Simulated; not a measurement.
# Zr4As8, PBE: a self-consistent calculation at fixed positions

Program: an electronic-structure code (development build), plane waves with its own PAW datasets. The cell matches entry 1530914 of the Crystallography Open Database, at 1.021 times its volume per atom.

## Input

Lengths are in Å, energies in eV and positions fractional. Keys for the starting density, mixing and convergence are left out.

```yaml
crystal:
  lattice:
    - [9.088515, 0.0, 0.0]
    - [0.0, 6.847346, 0.0]
    - [0.0, 0.0, 3.714139]
  atoms:
    - { symbol: Zr, position: [0.841, 0.225, 0.25] }
    - { symbol: Zr, position: [0.159, 0.775, 0.75] }
    - { symbol: Zr, position: [0.341, 0.275, 0.75] }
    - { symbol: Zr, position: [0.659, 0.725, 0.25] }
    - { symbol: As, position: [0.148, 0.081, 0.25] }
    - { symbol: As, position: [0.852, 0.919, 0.75] }
    - { symbol: As, position: [0.648, 0.419, 0.75] }
    - { symbol: As, position: [0.352, 0.581, 0.25] }
    - { symbol: As, position: [0.541, 0.122, 0.25] }
    - { symbol: As, position: [0.459, 0.878, 0.75] }
    - { symbol: As, position: [0.041, 0.378, 0.75] }
    - { symbol: As, position: [0.959, 0.622, 0.25] }
kpoints:
  mp_grid: { grid: [2, 3, 5], shift: [0.5, 0.0, 0.0] }
magnetization:
  spin_polarized: false
scf:
  occupations: { method: fermi_dirac }
  lower_state_search: "off"
hamiltonian:
  pseudopotentials: { kind: paw }
  xc: pbe
basis:
  ecutwfc: 420
```

## Result

- Free energy: -55594.6872 eV per cell, -4632.8906 eV per atom (its zero depends on the PAW datasets)
- Energy extrapolated to zero smearing: -55594.6429 eV per cell
- Valence electrons: 168
- k-points at the start of the run: 6
- Spin: not polarised

Electrons near each atom are the smooth valence density's integral over a sphere (radii in Å: Zr 1.40, As 1.40). The spheres may overlap, only waves up to 11 Å⁻¹ are summed, and the values aren't ionic charges.

| Atom | Electrons |
|---|---|
| Zr 1 | 10.03 |
| Zr 2 | 10.03 |
| Zr 3 | 10.03 |
| Zr 4 | 10.03 |
| As 5 | 14.15 |
| As 6 | 14.15 |
| As 7 | 14.15 |
| As 8 | 14.15 |
| As 9 | 14.19 |
| As 10 | 14.19 |
| As 11 | 14.19 |
| As 12 | 14.19 |

Long-wave Fourier components of the smooth valence density, as its integral over the cell times exp(-iG·r), in electrons:

| h k l | d, Å | Re | Im |
|---|---|---|---|
| 1 1 0 | 5.469 | -5.78 | 0.00 |
| 1 -1 0 | 5.469 | -5.78 | 0.00 |
| 2 0 0 | 4.544 | 14.7 | 0.00 |
| 2 1 0 | 3.786 | -10.3 | 0.00 |
| 2 -1 0 | 3.786 | 10.3 | 0.00 |
| 1 0 1 | 3.438 | -1.10 | 0.00 |
| 1 0 -1 | 3.438 | 1.10 | 0.00 |
| 0 2 0 | 3.424 | -1.25 | 0.00 |
| 1 2 0 | 3.204 | -11.4 | 0.00 |
| 1 -2 0 | 3.204 | 11.4 | 0.00 |
| 1 1 1 | 3.073 | 2.55 | 0.00 |
| 1 1 -1 | 3.073 | -2.55 | 0.00 |
| 1 -1 1 | 3.073 | -2.55 | 0.00 |
| 1 -1 -1 | 3.073 | 2.55 | 0.00 |

This state isn't known to be the ground state.
